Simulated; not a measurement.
# Mg2Mo2N4, RPBE: a self-consistent calculation at fixed positions

Program: an electronic-structure code (development build), plane waves with its own PAW datasets. The cell is disordered. It was generated, and needn't be a real material.

## Input

Lengths are in Å, energies in eV and positions fractional. Keys for the starting density, mixing and convergence are left out.

```yaml
crystal:
  lattice:
    - [4.309432, -0.456961, 0.465716]
    - [0.332282, 4.628579, 0.004052]
    - [-1.176085, -0.132462, 4.233584]
  atoms:
    - { symbol: Mg, position: [0.484885, 0.315307, 0.690345] }
    - { symbol: Mg, position: [0.033857, 0.305047, 0.993768] }
    - { symbol: Mo, position: [0.246125, 0.804703, 0.83977] }
    - { symbol: Mo, position: [0.81022, 0.976371, 0.382842] }
    - { symbol: "N", position: [0.300393, 0.038502, 0.304264] }
    - { symbol: "N", position: [0.695649, 0.609737, 0.048509] }
    - { symbol: "N", position: [0.743311, 0.909544, 0.859064] }
    - { symbol: "N", position: [0.045158, 0.430847, 0.464327] }
kpoints:
  mp_grid: { grid: [4, 4, 4], shift: [0.5, 0.5, 0.5] }
magnetization:
  spin_polarized: false
scf:
  occupations: { method: fermi_dirac }
  lower_state_search: "off"
hamiltonian:
  pseudopotentials: { kind: paw }
  xc: rpbe
basis:
  ecutwfc: 420
```

## Result

- Free energy: -15315.9695 eV per cell, -1914.4962 eV per atom (its zero depends on the PAW datasets)
- Energy extrapolated to zero smearing: -15315.8990 eV per cell
- Valence electrons: 68
- k-points at the start of the run: 32
- Spin: not polarised

Electrons near each atom are the smooth valence density's integral over a sphere (radii in Å: Mg 1.40, Mo 1.40, N 1.02). The spheres may overlap, only waves up to 11 Å⁻¹ are summed, and the values aren't ionic charges.

| Atom | Electrons |
|---|---|
| Mg 1 | 9.73 |
| Mg 2 | 9.86 |
| Mo 3 | 12.84 |
| Mo 4 | 12.82 |
| N 5 | 4.83 |
| N 6 | 4.83 |
| N 7 | 4.96 |
| N 8 | 4.69 |

Long-wave Fourier components of the smooth valence density, as the integral over the cell of the density times exp(-iG·r), in electrons:

| h k l | d, Å | Re | Im |
|---|---|---|---|
| 0 1 0 | 4.631 | 8.45 | -1.91 |
| 0 0 1 | 4.334 | 4.10 | 6.84 |
| 1 0 0 | 4.300 | 5.11 | -0.53 |
| 1 0 -1 | 3.331 | -4.52 | 3.90 |
| 0 1 -1 | 3.254 | -3.67 | 9.22 |
| 1 -1 0 | 3.219 | 0.83 | 5.00 |
| 1 1 0 | 3.087 | -0.67 | 2.03 |
| 0 1 1 | 3.082 | -5.51 | -1.44 |
| 1 0 1 | 2.834 | 10.3 | -10.6 |
| 1 1 -1 | 2.716 | 4.39 | -21.7 |
| 1 -1 -1 | 2.692 | -8.64 | 5.95 |
| 1 -1 1 | 2.488 | 3.85 | -0.34 |
| 1 1 1 | 2.352 | -5.55 | -6.14 |
| 0 2 0 | 2.316 | -2.18 | 14.1 |

This state isn't known to be the ground state.
